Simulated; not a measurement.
# OV, a composed functional: a self-consistent calculation at fixed positions

Program: an electronic-structure code (development build), plane waves with its own PAW datasets. The cell matches entry 1539156 of the Crystallography Open Database, at 0.973 times its volume per atom.

## Input

Lengths are in Å, energies in eV and positions fractional. Keys for the starting density, mixing and convergence are left out.

```yaml
crystal:
  lattice:
    - [0.0, 2.015202, 2.015202]
    - [2.015202, 0.0, 2.015202]
    - [2.015202, 2.015202, 0.0]
  atoms:
    - { symbol: O, position: [0.0, 0.0, 0.0] }
    - { symbol: V, position: [0.5, 0.5, 0.5], spin: 2.0 }
kpoints:
  mp_grid: { grid: [8, 8, 8], shift: [0, 0, 0] }
magnetization:
  spin_polarized: true
scf:
  occupations: { method: gaussian, width: 0.0609 }
hamiltonian:
  pseudopotentials: { kind: paw }
  xc: { preset: r2scan0, exx: 0.258 }
basis:
  ecutwfc: 500
```

## Result

- Free energy: -3485.0409 eV per cell, -1742.5204 eV per atom (its zero depends on the PAW datasets)
- Energy extrapolated to zero smearing: -3485.0409 eV per cell
- Valence electrons: 19
- k-points at the start of the run: 29
- Spin: collinear
- Total spin moment of the cell: about 3.0 μB

Electrons near each atom are the smooth valence density's integral over a sphere (radii in Å: O 0.95, V 1.40). The spheres may overlap, only waves up to 11 Å⁻¹ are summed, and the values aren't ionic charges. The spin moments are the program's own, from other spheres that don't overlap.

| Atom | Electrons | Spin moment, μB |
|---|---|---|
| O 1 | 6.02 | 0.15 |
| V 2 | 13.29 | 2.19 |

Long-wave Fourier components of the smooth valence density, as its integral over the cell times exp(-iG·r), in electrons:

| h k l | d, Å | Re | Im |
|---|---|---|---|
| 0 0 1 | 2.327 | -3.21 | 0.00 |
| 0 1 0 | 2.327 | -3.21 | 0.00 |
| 1 0 0 | 2.327 | -3.21 | 0.00 |
| 1 1 1 | 2.327 | -3.21 | 0.00 |
| 0 1 1 | 2.015 | 9.06 | 0.00 |
| 1 0 1 | 2.015 | 9.06 | 0.00 |
| 1 1 0 | 2.015 | 9.06 | 0.00 |
| 0 1 -1 | 1.425 | 5.09 | 0.00 |
| 1 0 -1 | 1.425 | 5.09 | 0.00 |
| 1 1 2 | 1.425 | 5.09 | 0.00 |
| 1 2 1 | 1.425 | 5.09 | 0.00 |
| 1 -1 0 | 1.425 | 5.09 | 0.00 |
| 2 1 1 | 1.425 | 5.09 | 0.00 |
| 0 1 2 | 1.215 | -1.29 | 0.00 |

This state isn't known to be the ground state. A hybrid can settle in a wrong state on a partly filled d or f shell, so these values are doubtful.
